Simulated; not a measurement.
# NiO, a composed functional: a self-consistent calculation at fixed positions

Program: an electronic-structure code (development build), plane waves with its own PAW datasets. The cell is a known structure type with other elements put in, at an estimated volume. It was generated, and needn't be a real material.

## Input

Lengths are in Å, energies in eV and positions fractional. Keys for the starting density, mixing and convergence are left out.

```yaml
crystal:
  lattice:
    - [0.0, 2.158114, 2.158114]
    - [2.158114, 0.0, 2.158114]
    - [2.158114, 2.158114, 0.0]
  atoms:
    - { symbol: Ni, position: [0.0, 0.0, 0.0], spin: 2.0 }
    - { symbol: O, position: [0.5, 0.5, 0.5] }
kpoints:
  mp_grid: { grid: [7, 7, 7], shift: [0, 0, 0] }
magnetization:
  spin_polarized: true
scf:
  occupations: { method: fermi_dirac }
hamiltonian:
  pseudopotentials: { kind: paw }
  xc: { exchange: pbe, correlation: pbe, exx: { coeff: 0.102 } }
basis:
  ecutwfc: 420
```

## Result

- Free energy: -6405.4329 eV per cell, -3202.7165 eV per atom (its zero depends on the PAW datasets)
- Energy extrapolated to zero smearing: -6405.4329 eV per cell
- Valence electrons: 24
- k-points at the start of the run: 20
- Spin: collinear
- Total spin moment of the cell: about 2.0 μB

Electrons near each atom are the smooth valence density's integral over a sphere (radii in Å: Ni 1.38, O 0.95). The spheres may overlap, only waves up to 11 Å⁻¹ are summed, and the values aren't ionic charges. The spin moments are the program's own, from other spheres that don't overlap.

| Atom | Electrons | Spin moment, μB |
|---|---|---|
| Ni 1 | 17.35 | 1.67 |
| O 2 | 5.71 | 0.29 |

Long-wave Fourier components of the smooth valence density, as its integral over the cell times exp(-iG·r), in electrons:

| h k l | d, Å | Re | Im |
|---|---|---|---|
| 0 0 1 | 2.492 | 8.34 | 0.00 |
| 0 1 0 | 2.492 | 8.34 | 0.00 |
| 1 0 0 | 2.492 | 8.34 | 0.00 |
| 1 1 1 | 2.492 | 8.34 | 0.00 |
| 0 1 1 | 2.158 | 14.4 | 0.00 |
| 1 0 1 | 2.158 | 14.4 | 0.00 |
| 1 1 0 | 2.158 | 14.4 | 0.00 |
| 0 1 -1 | 1.526 | 9.90 | 0.00 |
| 1 0 -1 | 1.526 | 9.90 | 0.00 |
| 1 1 2 | 1.526 | 9.90 | 0.00 |
| 1 2 1 | 1.526 | 9.90 | 0.00 |
| 1 -1 0 | 1.526 | 9.90 | 0.00 |
| 2 1 1 | 1.526 | 9.90 | 0.00 |
| 0 1 2 | 1.301 | 5.25 | 0.00 |

This state isn't known to be the ground state.
